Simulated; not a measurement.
# Li2Cl4Ba2, HSE06: a self-consistent calculation at fixed positions

Program: an electronic-structure code (development build), plane waves with its own PAW datasets. The cell is a known structure type with other elements put in, at an estimated volume. It was generated, and needn't be a real material.

## Input

Lengths are in Å, energies in eV and positions fractional. Keys for the starting density, mixing and convergence are left out.

```yaml
crystal:
  lattice:
    - [0.0, 4.12304, 0.0]
    - [7.142572, -2.06152, 0.0]
    - [0.0, 0.0, -7.231381]
  atoms:
    - { symbol: Li, position: [0.1029, 0.2058, 0.25] }
    - { symbol: Li, position: [0.8971, 0.7942, 0.75] }
    - { symbol: Cl, position: [0.0, 0.0, 0.0] }
    - { symbol: Cl, position: [0.0, 0.0, 0.5] }
    - { symbol: Cl, position: [0.3038, 0.6076, 0.75] }
    - { symbol: Cl, position: [0.6962, 0.3924, 0.25] }
    - { symbol: Ba, position: [0.6271, 0.2542, 0.75] }
    - { symbol: Ba, position: [0.3729, 0.7458, 0.25] }
kpoints:
  mp_grid: { grid: [3, 2, 2], shift: [0, 0, 0] }
magnetization:
  spin_polarized: false
scf:
  occupations: { method: fermi_dirac }
hamiltonian:
  pseudopotentials: { kind: paw }
  xc: hse06
basis:
  ecutwfc: 420
```

## Result

The hybrid ran on the mesh above. Its free energy and density were then corrected to a 5×3×3 mesh, by adding the change that a PBE run showed between the two meshes.

- Free energy: -16652.5425 eV per cell, -2081.5678 eV per atom (its zero depends on the PAW datasets)
- Valence electrons: 54
- k-points at the start of the run: 8
- Spin: not polarised

Electrons near each atom are the smooth valence density's integral over a sphere (radii in Å: Li 1.40, Cl 1.28, Ba 1.40). The spheres may overlap, only waves up to 11 Å⁻¹ are summed, and the values aren't ionic charges.

| Atom | Electrons |
|---|---|
| Li 1 | 2.86 |
| Li 2 | 2.86 |
| Cl 3 | 6.28 |
| Cl 4 | 6.28 |
| Cl 5 | 6.23 |
| Cl 6 | 6.23 |
| Ba 7 | 7.37 |
| Ba 8 | 7.37 |

Long-wave Fourier components of the smooth valence density, as its integral over the cell times exp(-iG·r), in electrons:

| h k l | d, Å | Re | Im |
|---|---|---|---|
| 0 1 0 | 7.143 | 3.68 | 0.00 |
| 0 1 1 | 5.082 | 1.59 | 0.00 |
| 0 1 -1 | 5.082 | -1.59 | 0.00 |
| 1 0 0 | 3.961 | 2.71 | 0.00 |
| 1 -1 0 | 3.961 | 2.71 | 0.00 |
| 0 0 2 | 3.616 | -13.3 | 0.00 |
| 0 2 0 | 3.571 | -1.93 | 0.00 |
| 1 0 1 | 3.474 | -0.43 | 0.00 |
| 1 0 -1 | 3.474 | 0.43 | 0.00 |
| 1 -1 1 | 3.474 | 0.43 | 0.00 |
| 1 -1 -1 | 3.474 | -0.43 | 0.00 |
| 0 1 2 | 3.226 | 13.1 | 0.00 |
| 0 1 -2 | 3.226 | 13.1 | 0.00 |
| 0 2 1 | 3.202 | 5.15 | 0.00 |

This state isn't known to be the ground state.
